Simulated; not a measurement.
# TmZn2BrO4, a composed functional: a self-consistent calculation at fixed positions

Program: an electronic-structure code (development build), plane waves with its own PAW datasets. The cell is a known structure type with other elements put in, at an estimated volume. It was generated, and needn't be a real material.

## Input

Lengths are in Å, energies in eV and positions fractional. Keys for the starting density, mixing and convergence are left out.

```yaml
crystal:
  lattice:
    - [3.500824, 0.0, 0.0]
    - [0.0, 3.500824, 0.0]
    - [0.0, 0.0, 8.302712]
  atoms:
    - { symbol: Tm, position: [0.0, 0.0, 0.0] }
    - { symbol: Zn, position: [0.5, 0.5, 0.7282] }
    - { symbol: Zn, position: [0.5, 0.5, 0.2718] }
    - { symbol: Br, position: [0.0, 0.0, 0.5] }
    - { symbol: O, position: [0.5, 0.0, 0.853] }
    - { symbol: O, position: [0.0, 0.5, 0.853] }
    - { symbol: O, position: [0.5, 0.0, 0.147] }
    - { symbol: O, position: [0.0, 0.5, 0.147] }
kpoints:
  mp_grid: { grid: [5, 5, 2], shift: [0.0, 0.0, 0.5] }
magnetization:
  spin_polarized: false
scf:
  occupations: { method: gaussian, width: 0.0714 }
  lower_state_search: "off"
hamiltonian:
  pseudopotentials: { kind: paw }
  xc: { exchange: { rpw86: 0.54, rpbe: 0.46 }, correlation: lyp }
basis:
  ecutwfc: 420
```

## Result

- Free energy: -24710.7863 eV per cell, -3088.8483 eV per atom (its zero depends on the PAW datasets)
- Energy extrapolated to zero smearing: -24710.7689 eV per cell
- Valence electrons: 78
- k-points at the start of the run: 6
- Spin: not polarised

Electrons near each atom are the smooth valence density's integral over a sphere (radii in Å: Tm 1.40, Zn 1.40, Br 1.40, O 0.95). The spheres may overlap, only waves up to 11 Å⁻¹ are summed, and the values aren't ionic charges.

| Atom | Electrons |
|---|---|
| Tm 1 | 21.61 |
| Zn 2 | 11.43 |
| Zn 3 | 11.43 |
| Br 4 | 6.11 |
| O 5 | 5.73 |
| O 6 | 5.73 |
| O 7 | 5.73 |
| O 8 | 5.73 |

Long-wave Fourier components of the smooth valence density, as its integral over the cell times exp(-iG·r), in electrons:

| h k l | d, Å | Re | Im |
|---|---|---|---|
| 0 0 1 | 8.303 | 26.2 | 0.00 |
| 0 0 2 | 4.151 | -1.59 | 0.00 |
| 0 1 0 | 3.501 | 2.77 | 0.00 |
| 1 0 0 | 3.501 | 2.77 | 0.00 |
| 0 1 1 | 3.226 | 15.4 | 0.00 |
| 0 1 -1 | 3.226 | 15.4 | 0.00 |
| 1 0 1 | 3.226 | 15.4 | 0.00 |
| 1 0 -1 | 3.226 | 15.4 | 0.00 |
| 0 0 3 | 2.768 | 2.93 | 0.00 |
| 0 1 2 | 2.676 | 32.1 | 0.00 |
| 0 1 -2 | 2.676 | 32.1 | 0.00 |
| 1 0 2 | 2.676 | 32.1 | 0.00 |
| 1 0 -2 | 2.676 | 32.1 | 0.00 |
| 1 1 0 | 2.475 | 15.0 | 0.00 |

This state isn't known to be the ground state.
